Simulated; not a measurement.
# Y4Ni2O8, r2SCAN: a self-consistent calculation at fixed positions

Program: an electronic-structure code (development build), plane waves with its own PAW datasets. The cell is a known structure type with other elements put in, at an estimated volume. It was generated, and needn't be a real material.

## Input

Lengths are in Å, energies in eV and positions fractional. Keys for the starting density, mixing and convergence are left out.

```yaml
crystal:
  lattice:
    - [-5.355266, 0.0, 0.0]
    - [0.0, -5.527492, 0.0]
    - [2.677633, 0.0, 6.054675]
  atoms:
    - { symbol: "Y", position: [0.3621, 0.015, 0.7242] }
    - { symbol: "Y", position: [0.8621, 0.485, 0.7242] }
    - { symbol: "Y", position: [0.6379, 0.985, 0.2758] }
    - { symbol: "Y", position: [0.1379, 0.515, 0.2758] }
    - { symbol: Ni, position: [0.0, 0.0, 0.0] }
    - { symbol: Ni, position: [0.5, 0.5, 0.0] }
    - { symbol: O, position: [0.7314, 0.75, 0.9628] }
    - { symbol: O, position: [0.7686, 0.25, 0.0372] }
    - { symbol: O, position: [0.2686, 0.25, 0.0372] }
    - { symbol: O, position: [0.2314, 0.75, 0.9628] }
    - { symbol: O, position: [0.179, 0.921, 0.358] }
    - { symbol: O, position: [0.679, 0.579, 0.358] }
    - { symbol: O, position: [0.821, 0.079, 0.642] }
    - { symbol: O, position: [0.321, 0.421, 0.642] }
kpoints:
  mp_grid: { grid: [4, 3, 3], shift: [0.5, 0.5, 0.0] }
magnetization:
  spin_polarized: false
scf:
  occupations: { method: fermi_dirac }
  lower_state_search: "off"
hamiltonian:
  pseudopotentials: { kind: paw }
  xc: r2scan
basis:
  ecutwfc: 500
```

## Result

- Free energy: -31696.6691 eV per cell, -2264.0478 eV per atom (its zero depends on the PAW datasets)
- Energy extrapolated to zero smearing: -31696.5936 eV per cell
- Valence electrons: 128
- k-points at the start of the run: 12
- Spin: not polarised

Electrons near each atom are the smooth valence density's integral over a sphere (radii in Å: Y 1.40, Ni 1.38, O 0.95). The spheres may overlap, only waves up to 11 Å⁻¹ are summed, and the values aren't ionic charges.

| Atom | Electrons |
|---|---|
| Y 1 | 8.78 |
| Y 2 | 8.78 |
| Y 3 | 8.78 |
| Y 4 | 8.78 |
| Ni 5 | 18.28 |
| Ni 6 | 18.28 |
| O 7 | 5.75 |
| O 8 | 5.75 |
| O 9 | 5.75 |
| O 10 | 5.75 |
| O 11 | 5.67 |
| O 12 | 5.67 |
| O 13 | 5.67 |
| O 14 | 5.67 |

Long-wave Fourier components of the smooth valence density, as its integral over the cell times exp(-iG·r), in electrons:

| h k l | d, Å | Re | Im |
|---|---|---|---|
| 0 0 1 | 6.055 | 35.3 | 0.00 |
| 0 1 1 | 4.082 | 5.61 | 0.00 |
| 0 1 -1 | 4.082 | -5.61 | 0.00 |
| 1 1 0 | 3.666 | 20.7 | 0.00 |
| 1 -1 0 | 3.666 | 20.7 | 0.00 |
| 1 1 -1 | 3.666 | 20.7 | 0.00 |
| 1 -1 -1 | 3.666 | 20.7 | 0.00 |
| 0 0 2 | 3.027 | 19.7 | 0.00 |
| 1 1 1 | 2.784 | 27.6 | 0.00 |
| 1 1 -2 | 2.784 | 27.6 | 0.00 |
| 1 -1 1 | 2.784 | 27.6 | 0.00 |
| 1 -1 -2 | 2.784 | 27.6 | 0.00 |
| 0 2 0 | 2.764 | 37.0 | 0.00 |
| 2 0 -1 | 2.678 | 44.1 | 0.00 |

This state isn't known to be the ground state.
